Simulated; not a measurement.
# Cs2InAgCl6, a composed functional: a self-consistent calculation at fixed positions

Program: an electronic-structure code (development build), plane waves with its own PAW datasets. The cell is strained, with displaced atoms. It was generated, and needn't be a real material.

## Input

Lengths are in Å, energies in eV and positions fractional. Keys for the starting density, mixing and convergence are left out.

```yaml
crystal:
  lattice:
    - [0.048705, 5.346922, 5.486327]
    - [5.19889, 0.00586, 5.529172]
    - [5.210884, 5.401761, -0.006133]
  atoms:
    - { symbol: Cs, position: [0.241092, 0.25141, 0.256757] }
    - { symbol: Cs, position: [0.741936, 0.7688, 0.747494] }
    - { symbol: In, position: [0.99515, 0.996502, 0.99341] }
    - { symbol: Ag, position: [0.499683, 0.494862, 0.503327] }
    - { symbol: Cl, position: [0.760163, 0.238899, 0.239252] }
    - { symbol: Cl, position: [0.259122, 0.74876, 0.239753] }
    - { symbol: Cl, position: [0.245006, 0.751989, 0.769897] }
    - { symbol: Cl, position: [0.753788, 0.237629, 0.761532] }
    - { symbol: Cl, position: [0.238502, 0.23507, 0.773218] }
    - { symbol: Cl, position: [0.754582, 0.753399, 0.247954] }
kpoints:
  mp_grid: { grid: [2, 2, 2], shift: [0, 0, 0] }
magnetization:
  spin_polarized: false
scf:
  occupations: { method: fermi_dirac }
hamiltonian:
  pseudopotentials: { kind: paw }
  xc:
    exchange: hjs_pbesol
    correlation: pbesol
    exx: { coeff: 0.232, omega: 0.242 }
basis:
  ecutwfc: 420
```

## Result

The hybrid ran on the mesh above. Its free energy and density were then corrected to a 3×3×3 mesh, by adding the change that a PBEsol run showed between the two meshes.

- Free energy: -30726.2199 eV per cell, -3072.6220 eV per atom (its zero depends on the PAW datasets)
- Valence electrons: 92
- k-points at the start of the run: 8
- Spin: not polarised

Electrons near each atom are the smooth valence density's integral over a sphere (radii in Å: Cs 1.40, In 1.40, Ag 1.40, Cl 1.28). The spheres may overlap, only waves up to 11 Å⁻¹ are summed, and the values aren't ionic charges.

| Atom | Electrons |
|---|---|
| Cs 1 | 6.67 |
| Cs 2 | 6.67 |
| In 3 | 11.26 |
| Ag 4 | 17.83 |
| Cl 5 | 6.21 |
| Cl 6 | 6.19 |
| Cl 7 | 6.24 |
| Cl 8 | 6.21 |
| Cl 9 | 6.19 |
| Cl 10 | 6.19 |

Long-wave Fourier components of the smooth valence density, as its integral over the cell times exp(-iG·r), in electrons:

| h k l | d, Å | Re | Im |
|---|---|---|---|
| 0 0 1 | 6.205 | -3.48 | 0.66 |
| 1 1 1 | 6.197 | -4.83 | 0.71 |
| 0 1 0 | 6.184 | -3.69 | -0.28 |
| 1 0 0 | 6.120 | -5.03 | 0.29 |
| 1 1 0 | 5.511 | 26.3 | 0.74 |
| 1 0 1 | 5.371 | 26.0 | -0.56 |
| 0 1 1 | 5.180 | 26.1 | 1.85 |
| 0 1 -1 | 3.864 | 23.1 | -0.72 |
| 2 1 1 | 3.829 | 22.8 | 1.58 |
| 1 2 1 | 3.788 | 22.7 | 0.93 |
| 1 0 -1 | 3.761 | 22.8 | -0.45 |
| 1 1 2 | 3.750 | 22.7 | 0.55 |
| 1 -1 0 | 3.707 | 22.4 | 1.66 |
| 1 2 0 | 3.307 | -6.59 | -0.32 |

This state isn't known to be the ground state.
